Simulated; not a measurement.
# Mn4C4O12, PBE +U: a self-consistent calculation at fixed positions

Program: an electronic-structure code (development build), plane waves with its own PAW datasets. The cell matches entry 9007690 of the Crystallography Open Database, at 0.987 times its volume per atom.

## Input

Lengths are in Å, energies in eV and positions fractional. Keys for the starting density, mixing and convergence are left out.

```yaml
crystal:
  lattice:
    - [0.0, 2.74288789, 10.37837687]
    - [-2.3754067, -1.37144394, 10.37837687]
    - [2.3754067, -1.37144394, 10.37837687]
  atoms:
    - { symbol: Mn, position: [0.0, 0.0, 0.0] }
    - { symbol: Mn, position: [0.5, 0.5, 0.5] }
    - { symbol: Mn, position: [0.25, 0.25, 0.25] }
    - { symbol: Mn, position: [0.75, 0.75, 0.75] }
    - { symbol: C, position: [0.125, 0.125, 0.125] }
    - { symbol: C, position: [0.625, 0.625, 0.625] }
    - { symbol: C, position: [0.375, 0.375, 0.375] }
    - { symbol: C, position: [0.875, 0.875, 0.875] }
    - { symbol: O, position: [0.125, 0.85525, 0.39475] }
    - { symbol: O, position: [0.625, 0.35525, 0.89475] }
    - { symbol: O, position: [0.39475, 0.125, 0.85525] }
    - { symbol: O, position: [0.89475, 0.625, 0.35525] }
    - { symbol: O, position: [0.35525, 0.89475, 0.625] }
    - { symbol: O, position: [0.85525, 0.39475, 0.125] }
    - { symbol: O, position: [0.375, 0.64475, 0.10525] }
    - { symbol: O, position: [0.875, 0.14475, 0.60525] }
    - { symbol: O, position: [0.10525, 0.375, 0.64475] }
    - { symbol: O, position: [0.60525, 0.875, 0.14475] }
    - { symbol: O, position: [0.14475, 0.60525, 0.875] }
    - { symbol: O, position: [0.64475, 0.10525, 0.375] }
kpoints:
  mp_grid: { grid: [5, 5, 5], shift: [0.5, 0.5, 0.5] }
magnetization:
  spin_polarized: true
scf:
  occupations: { method: fermi_dirac, width: 0.0123 }
hamiltonian:
  pseudopotentials: { kind: paw }
  xc: pbe
  hubbard:
    projectors: all-electron-ortho-atomic
    sites: [{ species: Mn, l: d, u_eff: 3.34 }]
basis:
  ecutwfc: 420
```

## Result

- Free energy: -23405.0925 eV per cell, -1170.2546 eV per atom (its zero depends on the PAW datasets)
- Energy extrapolated to zero smearing: -23405.0925 eV per cell
- Valence electrons: 148
- k-points at the start of the run: 63 (the crystal's symmetry wasn't imposed)
- Spin: collinear
- Total spin moment of the cell: about 0.0 μB

Electrons near each atom are the smooth valence density's integral over a sphere (radii in Å: Mn 1.40, C 1.06, O 0.95). The spheres may overlap, only waves up to 11 Å⁻¹ are summed, and the values aren't ionic charges. The spin moments are the program's own, from other spheres that don't overlap.

| Atom | Electrons | Spin moment, μB |
|---|---|---|
| Mn 1 | 14.05 | -4.25 |
| Mn 2 | 14.05 | -4.25 |
| Mn 3 | 14.05 | 4.25 |
| Mn 4 | 14.05 | 4.25 |
| C 5 | 6.03 | 0.00 |
| C 6 | 6.03 | 0.00 |
| C 7 | 6.03 | 0.00 |
| C 8 | 6.03 | 0.00 |
| O 9 | 6.00 | 0.00 |
| O 10 | 6.00 | 0.00 |
| O 11 | 6.00 | 0.00 |
| O 12 | 6.00 | 0.00 |
| O 13 | 6.00 | 0.00 |
| O 14 | 6.00 | 0.00 |
| O 15 | 6.00 | 0.00 |
| O 16 | 6.00 | 0.00 |
| O 17 | 6.00 | 0.00 |
| O 18 | 6.00 | 0.00 |
| O 19 | 6.00 | 0.00 |
| O 20 | 6.00 | 0.00 |

Long-wave Fourier components of the smooth valence density, as its integral over the cell times exp(-iG·r), in electrons:

| h k l | d, Å | Re | Im |
|---|---|---|---|
| 2 1 1 | 3.638 | 20.9 | 0.00 |
| 1 2 1 | 3.637 | 20.9 | 0.00 |
| 1 1 2 | 3.637 | 20.9 | 0.00 |
| 2 3 3 | 2.827 | 60.2 | 0.00 |
| 3 3 2 | 2.827 | 60.2 | 0.00 |
| 3 2 3 | 2.827 | 60.2 | 0.00 |
| 4 4 4 | 2.595 | -17.6 | 0.00 |
| 1 0 -1 | 2.375 | 23.0 | 0.00 |
| 1 -1 0 | 2.375 | 23.0 | 0.00 |
| 0 1 -1 | 2.375 | 23.0 | 0.00 |
| 3 2 1 | 2.160 | -30.0 | 0.00 |
| 3 1 2 | 2.160 | 30.0 | 0.00 |
| 1 3 2 | 2.160 | -30.0 | 0.00 |
| 1 2 3 | 2.160 | 30.0 | 0.00 |

This state isn't known to be the ground state.
